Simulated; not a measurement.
# Cd3Gd, r2SCAN: a self-consistent calculation at fixed positions

Program: an electronic-structure code (development build), plane waves with its own PAW datasets. The cell is a known structure type with other elements put in, at an estimated volume. It was generated, and needn't be a real material.

## Input

Lengths are in Å, energies in eV and positions fractional. Keys for the starting density, mixing and convergence are left out.

```yaml
crystal:
  lattice:
    - [4.43994, 0.0, 0.0]
    - [0.0, 4.43994, 0.0]
    - [0.0, 0.0, 4.43994]
  atoms:
    - { symbol: Cd, position: [0.0, 0.5, 0.5] }
    - { symbol: Cd, position: [0.5, 0.0, 0.5] }
    - { symbol: Cd, position: [0.5, 0.5, 0.0] }
    - { symbol: Gd, position: [0.0, 0.0, 0.0] }
kpoints:
  mp_grid: { grid: [4, 4, 4], shift: [0.5, 0.5, 0.5] }
magnetization:
  spin_polarized: false
scf:
  occupations: { method: fermi_dirac }
  lower_state_search: standard
hamiltonian:
  pseudopotentials: { kind: paw }
  xc: r2scan
basis:
  ecutwfc: 500
```

## Result

- Free energy: -34143.5762 eV per cell, -8535.8941 eV per atom (its zero depends on the PAW datasets)
- Energy extrapolated to zero smearing: -34143.4848 eV per cell
- Valence electrons: 78
- k-points at the start of the run: 32 (the crystal's symmetry wasn't imposed)
- Spin: not polarised

Electrons near each atom are the smooth valence density's integral over a sphere (radii in Å: Cd 1.40, Gd 1.40). The spheres may overlap, only waves up to 11 Å⁻¹ are summed, and the values aren't ionic charges.

| Atom | Electrons |
|---|---|
| Cd 1 | 18.85 |
| Cd 2 | 18.85 |
| Cd 3 | 18.85 |
| Gd 4 | 15.91 |

Long-wave Fourier components of the smooth valence density, as its integral over the cell times exp(-iG·r), in electrons:

| h k l | d, Å | Re | Im |
|---|---|---|---|
| 0 0 1 | 4.440 | -2.81 | 0.00 |
| 0 1 0 | 4.440 | -2.81 | 0.00 |
| 1 0 0 | 4.440 | -2.81 | 0.00 |
| 0 1 1 | 3.139 | -2.99 | 0.00 |
| 0 1 -1 | 3.139 | -2.99 | 0.00 |
| 1 0 1 | 3.139 | -2.99 | 0.00 |
| 1 0 -1 | 3.139 | -2.99 | 0.00 |
| 1 1 0 | 3.139 | -2.99 | 0.00 |
| 1 -1 0 | 3.139 | -2.99 | 0.00 |
| 1 1 1 | 2.563 | 44.8 | 0.00 |
| 1 1 -1 | 2.563 | 44.8 | 0.00 |
| 1 -1 1 | 2.563 | 44.8 | 0.00 |
| 1 -1 -1 | 2.563 | 44.8 | 0.00 |
| 0 0 2 | 2.220 | 38.9 | 0.00 |

This state isn't known to be the ground state.
